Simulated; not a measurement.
# Li16Cl15S, r2SCAN: a self-consistent calculation at fixed positions

Program: an electronic-structure code (development build), plane waves with its own PAW datasets. The cell is a crystal's, with a point defect. It was generated, and needn't be a real material.

## Input

Lengths are in Å, energies in eV and positions fractional. Keys for the starting density, mixing and convergence are left out.

```yaml
crystal:
  lattice:
    - [-5.15786244, 5.15786244, 5.15786244]
    - [5.15786244, -5.15786244, 5.15786244]
    - [5.15786244, 5.15786244, -5.15786244]
  atoms:
    - { symbol: Li, position: [0.0, 0.0, 0.0] }
    - { symbol: Li, position: [0.0, 0.25, 0.75] }
    - { symbol: Li, position: [0.0, 0.5, 0.5] }
    - { symbol: Li, position: [0.0, 0.75, 0.25] }
    - { symbol: Li, position: [0.25, 0.0, 0.75] }
    - { symbol: Li, position: [0.25, 0.25, 0.5] }
    - { symbol: Li, position: [0.25, 0.5, 0.25] }
    - { symbol: Li, position: [0.25, 0.75, 0.0] }
    - { symbol: Li, position: [0.5, 0.0, 0.5] }
    - { symbol: Li, position: [0.5, 0.25, 0.25] }
    - { symbol: Li, position: [0.5, 0.5, 0.0] }
    - { symbol: Li, position: [0.5, 0.75, 0.75] }
    - { symbol: Li, position: [0.75, 0.0, 0.25] }
    - { symbol: Li, position: [0.75, 0.25, 0.0] }
    - { symbol: Li, position: [0.75, 0.5, 0.75] }
    - { symbol: Li, position: [0.75, 0.75, 0.5] }
    - { symbol: Cl, position: [0.5, 0.5, 0.5] }
    - { symbol: Cl, position: [0.5, 0.75, 0.25] }
    - { symbol: Cl, position: [0.5, 0.0, 0.0] }
    - { symbol: Cl, position: [0.5, 0.25, 0.75] }
    - { symbol: Cl, position: [0.75, 0.5, 0.25] }
    - { symbol: Cl, position: [0.75, 0.75, 0.0] }
    - { symbol: Cl, position: [0.75, 0.0, 0.75] }
    - { symbol: Cl, position: [0.75, 0.25, 0.5] }
    - { symbol: Cl, position: [0.0, 0.5, 0.0] }
    - { symbol: Cl, position: [0.0, 0.75, 0.75] }
    - { symbol: Cl, position: [0.0, 0.0, 0.5] }
    - { symbol: Cl, position: [0.0, 0.25, 0.25] }
    - { symbol: Cl, position: [0.25, 0.5, 0.75] }
    - { symbol: Cl, position: [0.25, 0.75, 0.5] }
    - { symbol: Cl, position: [0.25, 0.0, 0.25] }
    - { symbol: S, position: [0.25, 0.25, 0.0], spin: 1.0 }
kpoints:
  mp_grid: { grid: [3, 3, 3], shift: [0.0, 0.0, 0.0] }
magnetization:
  spin_polarized: true
scf:
  occupations: { method: fermi_dirac, width: 0.0127 }
hamiltonian:
  pseudopotentials: { kind: paw }
  xc: r2scan
basis:
  ecutwfc: 500
```

## Result

- Free energy: -20503.4280 eV per cell, -640.7321 eV per atom (its zero depends on the PAW datasets)
- Energy extrapolated to zero smearing: -20503.4280 eV per cell
- Valence electrons: 159
- k-points at the start of the run: 14 (the crystal's symmetry wasn't imposed)
- Spin: collinear
- Total spin moment of the cell: about 1.0 μB

Electrons near each atom are the smooth valence density's integral over a sphere (radii in Å: Li 1.40, Cl 1.28, S 1.32). The spheres may overlap, only waves up to 11 Å⁻¹ are summed, and the values aren't ionic charges. The spin moments are the program's own, from other spheres that don't overlap.

| Atom | Electrons | Spin moment, μB |
|---|---|---|
| Li 1 | 2.64 | 0.00 |
| Li 2 | 2.64 | 0.00 |
| Li 3 | 2.61 | 0.00 |
| Li 4 | 2.61 | 0.00 |
| Li 5 | 2.61 | 0.02 |
| Li 6 | 2.60 | 0.00 |
| Li 7 | 2.61 | 0.02 |
| Li 8 | 2.60 | 0.00 |
| Li 9 | 2.61 | 0.00 |
| Li 10 | 2.64 | 0.00 |
| Li 11 | 2.64 | 0.00 |
| Li 12 | 2.61 | 0.00 |
| Li 13 | 2.60 | 0.00 |
| Li 14 | 2.60 | 0.00 |
| Li 15 | 2.60 | 0.00 |
| Li 16 | 2.60 | 0.00 |
| Cl 17 | 6.28 | 0.01 |
| Cl 18 | 6.28 | 0.01 |
| Cl 19 | 6.28 | 0.01 |
| Cl 20 | 6.28 | 0.01 |
| Cl 21 | 6.28 | 0.00 |
| Cl 22 | 6.28 | 0.00 |
| Cl 23 | 6.28 | 0.00 |
| Cl 24 | 6.28 | 0.00 |
| Cl 25 | 6.28 | 0.01 |
| Cl 26 | 6.28 | 0.01 |
| Cl 27 | 6.28 | 0.01 |
| Cl 28 | 6.28 | 0.01 |
| Cl 29 | 6.28 | 0.00 |
| Cl 30 | 6.28 | 0.00 |
| Cl 31 | 6.28 | 0.00 |
| S 32 | 5.16 | 0.58 |

Long-wave Fourier components of the smooth valence density, as its integral over the cell times exp(-iG·r), in electrons:

| h k l | d, Å | Re | Im |
|---|---|---|---|
| 1 0 0 | 7.294 | 0.00 | 1.02 |
| 0 0 1 | 7.294 | -0.99 | 0.00 |
| 0 1 0 | 7.294 | 0.00 | 0.99 |
| 0 1 -1 | 7.294 | 0.00 | 1.02 |
| 1 0 -1 | 7.294 | 0.00 | 0.99 |
| 1 -1 0 | 7.294 | -0.99 | 0.00 |
| 1 1 -1 | 5.158 | 1.10 | 0.00 |
| 1 -1 1 | 5.158 | -1.10 | 0.00 |
| 1 -1 -1 | 5.158 | -0.82 | 0.00 |
| 0 1 -2 | 4.211 | 0.00 | 1.05 |
| 1 0 1 | 4.211 | 0.00 | 1.05 |
| 1 1 0 | 4.211 | 1.05 | 0.00 |
| 2 0 -1 | 4.211 | 1.05 | 0.00 |
| 0 1 1 | 4.211 | 0.00 | 0.92 |

This state isn't known to be the ground state.
